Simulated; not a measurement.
# Tl2F6NaMoAg, a composed functional: a self-consistent calculation at fixed positions

Program: an electronic-structure code (development build), plane waves with its own PAW datasets. The cell is a crystal's, with a point defect. It was generated, and needn't be a real material.

## Input

Lengths are in Å, energies in eV and positions fractional. Keys for the starting density, mixing and convergence are left out.

```yaml
crystal:
  lattice:
    - [0.040727, 4.392884, 4.163073]
    - [4.488962, -0.084022, 4.287822]
    - [4.475649, 4.50432, -0.070709]
  atoms:
    - { symbol: Tl, position: [0.233005, 0.21181, 0.285747] }
    - { symbol: Tl, position: [0.745526, 0.757897, 0.71339] }
    - { symbol: F, position: [0.764548, 0.234791, 0.255307] }
    - { symbol: F, position: [0.213388, 0.823636, 0.228694] }
    - { symbol: F, position: [0.242079, 0.755075, 0.76252] }
    - { symbol: F, position: [0.751704, 0.219869, 0.740373] }
    - { symbol: F, position: [0.223643, 0.226589, 0.748087] }
    - { symbol: F, position: [0.765471, 0.799873, 0.259275] }
    - { symbol: Na, position: [0.500477, 0.505091, 0.517304] }
    - { symbol: Mo, position: [0.985692, 0.973836, 0.020642] }
    - { symbol: Ag, position: [0.514196, 0.913526, 0.052317] }
kpoints:
  mp_grid: { grid: [4, 4, 4], shift: [0.5, 0.0, 0.0] }
magnetization:
  spin_polarized: false
scf:
  occupations: { method: fermi_dirac }
  lower_state_search: "off"
hamiltonian:
  pseudopotentials: { kind: paw }
  xc: { exchange: b88, correlation: pbe }
basis:
  ecutwfc: 420
```

## Result

- Free energy: -41896.4208 eV per cell, -3808.7655 eV per atom (its zero depends on the PAW datasets)
- Energy extrapolated to zero smearing: -41896.2759 eV per cell
- Valence electrons: 110
- k-points at the start of the run: 32
- Spin: not polarised

Electrons near each atom are the smooth valence density's integral over a sphere (radii in Å: Tl 1.40, F 0.96, Na 1.40, Mo 1.40, Ag 1.40). The spheres may overlap, only waves up to 11 Å⁻¹ are summed, and the values aren't ionic charges.

| Atom | Electrons |
|---|---|
| Tl 1 | 11.30 |
| Tl 2 | 11.38 |
| F 3 | 6.67 |
| F 4 | 6.91 |
| F 5 | 6.69 |
| F 6 | 6.68 |
| F 7 | 6.70 |
| F 8 | 6.92 |
| Na 9 | 8.43 |
| Mo 10 | 13.36 |
| Ag 11 | 19.13 |

Long-wave Fourier components of the smooth valence density, as its integral over the cell times exp(-iG·r), in electrons:

| h k l | d, Å | Re | Im |
|---|---|---|---|
| 0 1 0 | 5.169 | 27.8 | 9.75 |
| 0 0 1 | 5.146 | 14.3 | -5.58 |
| 1 1 1 | 5.035 | -9.07 | 0.07 |
| 1 0 0 | 4.973 | -8.10 | 2.76 |
| 1 0 1 | 4.487 | -2.12 | 0.40 |
| 0 1 1 | 4.462 | 25.7 | -0.59 |
| 1 1 0 | 4.257 | -1.23 | -6.91 |
| 1 1 2 | 3.174 | 3.62 | 1.55 |
| 0 1 -1 | 3.160 | 26.6 | 18.3 |
| 1 -1 0 | 3.154 | 8.69 | 6.34 |
| 1 2 1 | 3.100 | 7.49 | -2.38 |
| 1 0 -1 | 3.061 | 4.46 | -0.56 |
| 2 1 1 | 3.022 | 31.2 | 1.93 |
| 1 0 2 | 2.727 | -7.26 | 8.12 |

This state isn't known to be the ground state.
